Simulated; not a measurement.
# HfSi2Al2, r2SCAN: a self-consistent calculation at fixed positions

Program: an electronic-structure code (development build), plane waves with its own PAW datasets. The cell is a known structure type with other elements put in, at an estimated volume. It was generated, and needn't be a real material.

## Input

Lengths are in Å, energies in eV and positions fractional. Keys for the starting density, mixing and convergence are left out.

```yaml
crystal:
  lattice:
    - [1.979317, 3.428275, 0.0]
    - [-1.979317, 3.428275, 0.0]
    - [0.0, 0.0, 6.87293]
  atoms:
    - { symbol: Hf, position: [0.0, 0.0, 0.0] }
    - { symbol: Si, position: [0.33333, 0.33334, 0.2617] }
    - { symbol: Si, position: [0.66667, 0.66666, 0.7383] }
    - { symbol: Al, position: [0.33333, 0.33334, 0.6298] }
    - { symbol: Al, position: [0.66667, 0.66666, 0.3702] }
kpoints:
  mp_grid: { grid: [5, 5, 3], shift: [0.0, 0.0, 0.5] }
magnetization:
  spin_polarized: false
scf:
  occupations: { method: fermi_dirac, width: 0.1205 }
  lower_state_search: "off"
hamiltonian:
  pseudopotentials: { kind: paw }
  xc: r2scan
basis:
  ecutwfc: 500
```

## Result

- Free energy: -18092.1143 eV per cell, -3618.4229 eV per atom (its zero depends on the PAW datasets)
- Energy extrapolated to zero smearing: -18092.0455 eV per cell
- Valence electrons: 40
- k-points at the start of the run: 12
- Spin: not polarised

Electrons near each atom are the smooth valence density's integral over a sphere (radii in Å: Hf 1.40, Si 1.40, Al 1.40). The spheres may overlap, only waves up to 11 Å⁻¹ are summed, and the values aren't ionic charges.

| Atom | Electrons |
|---|---|
| Hf 1 | 23.74 |
| Si 2 | 3.67 |
| Si 3 | 3.67 |
| Al 4 | 2.35 |
| Al 5 | 2.35 |

Long-wave Fourier components of the smooth valence density, as its integral over the cell times exp(-iG·r), in electrons:

| h k l | d, Å | Re | Im |
|---|---|---|---|
| 0 0 1 | 6.873 | 20.2 | 0.00 |
| 0 0 2 | 3.437 | 15.6 | 0.00 |
| 0 1 0 | 3.428 | 16.4 | 0.00 |
| 1 1 0 | 3.428 | 16.4 | 0.00 |
| 1 0 0 | 3.428 | 16.4 | 0.00 |
| 0 1 1 | 3.068 | 16.7 | 0.00 |
| 0 1 -1 | 3.068 | 19.4 | 0.00 |
| 1 0 1 | 3.068 | 16.7 | 0.00 |
| 1 0 -1 | 3.068 | 19.4 | 0.00 |
| 1 1 1 | 3.068 | 19.4 | 0.00 |
| 1 1 -1 | 3.068 | 16.7 | 0.00 |
| 0 1 2 | 2.427 | 15.2 | 0.00 |
| 0 1 -2 | 2.427 | 15.1 | 0.00 |
| 1 1 2 | 2.427 | 15.1 | 0.00 |

This state isn't known to be the ground state.
